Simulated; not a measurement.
# Al4As4, r2SCAN: a self-consistent calculation at fixed positions

Program: an electronic-structure code (development build), plane waves with its own PAW datasets. The cell is disordered. It was generated, and needn't be a real material.

## Input

Lengths are in Å, energies in eV and positions fractional. Keys for the starting density, mixing and convergence are left out.

```yaml
crystal:
  lattice:
    - [6.911541, -0.23495, -0.087785]
    - [1.27594, 4.504269, 0.510222]
    - [-0.210029, -0.495592, 6.335861]
  atoms:
    - { symbol: Al, position: [0.439524, 0.693998, 0.170445] }
    - { symbol: Al, position: [0.792382, 0.191819, 0.131296] }
    - { symbol: Al, position: [0.321051, 0.174035, 0.447616] }
    - { symbol: Al, position: [0.72929, 0.224698, 0.58497] }
    - { symbol: As, position: [0.740296, 0.711103, 0.858284] }
    - { symbol: As, position: [0.414911, 0.230046, 0.891681] }
    - { symbol: As, position: [0.104242, 0.917081, 0.846342] }
    - { symbol: As, position: [0.058307, 0.755892, 0.408395] }
kpoints:
  mp_grid: { grid: [3, 4, 3], shift: [0.0, 0.0, 0.5] }
magnetization:
  spin_polarized: false
scf:
  occupations: { method: fermi_dirac }
  lower_state_search: "off"
hamiltonian:
  pseudopotentials: { kind: paw }
  xc: r2scan
basis:
  ecutwfc: 500
```

## Result

- Free energy: -21616.4925 eV per cell, -2702.0616 eV per atom (its zero depends on the PAW datasets)
- Energy extrapolated to zero smearing: -21616.4352 eV per cell
- Valence electrons: 72
- k-points at the start of the run: 19
- Spin: not polarised

Electrons near each atom are the smooth valence density's integral over a sphere (radii in Å: Al 1.40, As 1.40). The spheres may overlap, only waves up to 11 Å⁻¹ are summed, and the values aren't ionic charges.

| Atom | Electrons |
|---|---|
| Al 1 | 1.70 |
| Al 2 | 1.70 |
| Al 3 | 1.67 |
| Al 4 | 1.67 |
| As 5 | 13.82 |
| As 6 | 13.80 |
| As 7 | 13.71 |
| As 8 | 13.76 |

Long-wave Fourier components of the smooth valence density, as the integral over the cell of the density times exp(-iG·r), in electrons:

| h k l | d, Å | Re | Im |
|---|---|---|---|
| 1 0 0 | 6.711 | 8.39 | -5.07 |
| 0 0 1 | 6.349 | 14.0 | 19.8 |
| 1 0 -1 | 4.732 | -10.1 | 7.53 |
| 0 1 0 | 4.572 | 10.5 | 15.7 |
| 1 0 1 | 4.500 | -14.8 | -1.59 |
| 1 1 0 | 4.283 | -0.20 | 14.9 |
| 0 1 1 | 3.775 | 4.54 | -0.21 |
| 0 1 -1 | 3.649 | 3.75 | -13.2 |
| 1 1 1 | 3.553 | -5.18 | -11.4 |
| 1 1 -1 | 3.548 | -11.7 | 1.17 |
| 1 -1 0 | 3.419 | 14.7 | -31.6 |
| 2 0 0 | 3.355 | 4.14 | -8.34 |
| 0 0 2 | 3.174 | 0.92 | 38.5 |
| 1 -1 -1 | 3.078 | 4.19 | -20.3 |

This state isn't known to be the ground state.
